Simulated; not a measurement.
# Ti3Ir, PBE with spin-orbit coupling: a self-consistent calculation at fixed positions

Program: an electronic-structure code (development build), plane waves with its own PAW datasets. The cell is a known structure type with other elements put in, at an estimated volume. It was generated, and needn't be a real material.

## Input

Lengths are in Å, energies in eV and positions fractional. Keys for the starting density, mixing and convergence are left out.

```yaml
crystal:
  lattice:
    - [4.01017403, 0.0, 0.0]
    - [0.0, 4.01017403, 0.0]
    - [0.0, 0.0, 4.01017403]
  atoms:
    - { symbol: Ti, position: [0.0, 0.5, 0.5], spin: 1, spin_axis: [0.0, 0.0, 1.0] }
    - { symbol: Ti, position: [0.5, 0.0, 0.5], spin: 1, spin_axis: [0.0, 0.0, 1.0] }
    - { symbol: Ti, position: [0.5, 0.5, 0.0], spin: 1, spin_axis: [0.0, 0.0, 1.0] }
    - { symbol: Ir, position: [0.0, 0.0, 0.0], spin: 1, spin_axis: [0.0, 0.0, 1.0] }
kpoints:
  mp_grid: { grid: [5, 5, 5], shift: [0.0, 0.0, 0.0] }
magnetization:
  noncollinear: true
  spin_orbit: true
scf:
  occupations: { method: gaussian, width: 0.1365 }
hamiltonian:
  pseudopotentials: { kind: paw_fr }
  xc: pbe
basis:
  ecutwfc: 420
```

## Result

- Free energy: -19468.0597 eV per cell, -4867.0149 eV per atom (its zero depends on the PAW datasets)
- Energy extrapolated to zero smearing: -19468.0382 eV per cell
- Valence electrons: 53
- k-points at the start of the run: 18
- Spin: spinor wavefunctions, with every site's spin moment under 0.01 μB

Electrons near each atom are the smooth valence density's integral over a sphere (radii in Å: Ti 1.40, Ir 1.40). The spheres may overlap, only waves up to 11 Å⁻¹ are summed, and the values aren't ionic charges.

| Atom | Electrons |
|---|---|
| Ti 1 | 11.03 |
| Ti 2 | 11.03 |
| Ti 3 | 11.03 |
| Ir 4 | 16.01 |

Long-wave Fourier components of the smooth valence density, as the integral over the cell of the density times exp(-iG·r), in electrons:

| h k l | d, Å | Re | Im |
|---|---|---|---|
| 0 0 1 | 4.010 | 3.60 | 0.00 |
| 0 1 0 | 4.010 | 3.60 | 0.00 |
| 1 0 0 | 4.010 | 3.60 | 0.00 |
| 0 1 1 | 2.836 | 2.45 | 0.00 |
| 0 1 -1 | 2.836 | 2.45 | 0.00 |
| 1 0 1 | 2.836 | 2.45 | 0.00 |
| 1 0 -1 | 2.836 | 2.45 | 0.00 |
| 1 1 0 | 2.836 | 2.45 | 0.00 |
| 1 -1 0 | 2.836 | 2.45 | 0.00 |
| 1 1 1 | 2.315 | 24.2 | 0.00 |
| 1 1 -1 | 2.315 | 24.2 | 0.00 |
| 1 -1 1 | 2.315 | 24.2 | 0.00 |
| 1 -1 -1 | 2.315 | 24.2 | 0.00 |
| 0 0 2 | 2.005 | 20.0 | 0.00 |

This state isn't known to be the ground state.
